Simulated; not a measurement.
# N8C4Pb4, RPBE: a self-consistent calculation at fixed positions

Program: an electronic-structure code (development build), plane waves with its own PAW datasets. The cell matches entry 2310547 of the Crystallography Open Database, at 1.042 times its volume per atom.

## Input

Lengths are in Å, energies in eV and positions fractional. Keys for the starting density, mixing and convergence are left out.

```yaml
crystal:
  lattice:
    - [5.6302832, 0.0, 0.0]
    - [0.0, 11.89527867, 0.0]
    - [0.0, 0.0, 3.9208185]
  atoms:
    - { symbol: "N", position: [0.43, 0.144, 0.475] }
    - { symbol: "N", position: [0.57, 0.856, 0.975] }
    - { symbol: "N", position: [0.07, 0.644, 0.975] }
    - { symbol: "N", position: [0.93, 0.356, 0.475] }
    - { symbol: C, position: [0.62, 0.102, 0.46] }
    - { symbol: C, position: [0.38, 0.898, 0.96] }
    - { symbol: C, position: [0.88, 0.602, 0.96] }
    - { symbol: C, position: [0.12, 0.398, 0.46] }
    - { symbol: Pb, position: [0.1071, 0.1359, 0.0] }
    - { symbol: Pb, position: [0.8929, 0.8641, 0.5] }
    - { symbol: Pb, position: [0.3929, 0.6359, 0.5] }
    - { symbol: Pb, position: [0.6071, 0.3641, 0.0] }
    - { symbol: "N", position: [0.826, 0.059, 0.45] }
    - { symbol: "N", position: [0.174, 0.941, 0.95] }
    - { symbol: "N", position: [0.674, 0.559, 0.95] }
    - { symbol: "N", position: [0.326, 0.441, 0.45] }
kpoints:
  mp_grid: { grid: [3, 2, 5], shift: [0.5, 0.0, 0.0] }
magnetization:
  spin_polarized: false
scf:
  occupations: { method: fermi_dirac }
  lower_state_search: "off"
hamiltonian:
  pseudopotentials: { kind: paw }
  xc: rpbe
basis:
  ecutwfc: 420
```

## Result

- Free energy: -51777.9939 eV per cell, -3236.1246 eV per atom (its zero depends on the PAW datasets)
- Energy extrapolated to zero smearing: -51777.9938 eV per cell
- Valence electrons: 112
- k-points at the start of the run: 12
- Spin: not polarised

Electrons near each atom are the smooth valence density's integral over a sphere (radii in Å: N 1.02, C 1.06, Pb 1.40). The spheres may overlap, only waves up to 11 Å⁻¹ are summed, and the values aren't ionic charges.

| Atom | Electrons |
|---|---|
| N 1 | 5.36 |
| N 2 | 5.36 |
| N 3 | 5.36 |
| N 4 | 5.36 |
| C 5 | 5.29 |
| C 6 | 5.29 |
| C 7 | 5.29 |
| C 8 | 5.29 |
| Pb 9 | 11.84 |
| Pb 10 | 11.84 |
| Pb 11 | 11.84 |
| Pb 12 | 11.84 |
| N 13 | 5.26 |
| N 14 | 5.26 |
| N 15 | 5.26 |
| N 16 | 5.26 |

Long-wave Fourier components of the smooth valence density, as its integral over the cell times exp(-iG·r), in electrons:

| h k l | d, Å | Re | Im |
|---|---|---|---|
| 0 2 0 | 5.948 | 6.72 | 0.00 |
| 1 1 0 | 5.089 | 12.5 | 0.00 |
| 1 -1 0 | 5.089 | 12.5 | 0.00 |
| 1 2 0 | 4.089 | -13.3 | 0.00 |
| 1 -2 0 | 4.089 | 13.3 | 0.00 |
| 0 1 1 | 3.724 | -5.24 | -3.06 |
| 0 1 -1 | 3.724 | 5.24 | -3.06 |
| 1 3 0 | 3.242 | -3.66 | 0.00 |
| 1 -3 0 | 3.242 | -3.66 | 0.00 |
| 1 1 1 | 3.106 | 4.33 | -24.8 |
| 1 1 -1 | 3.106 | -4.33 | -24.8 |
| 1 -1 1 | 3.106 | 4.33 | -24.8 |
| 1 -1 -1 | 3.106 | -4.33 | -24.8 |
| 0 4 0 | 2.974 | -46.4 | 0.00 |

This state isn't known to be the ground state.
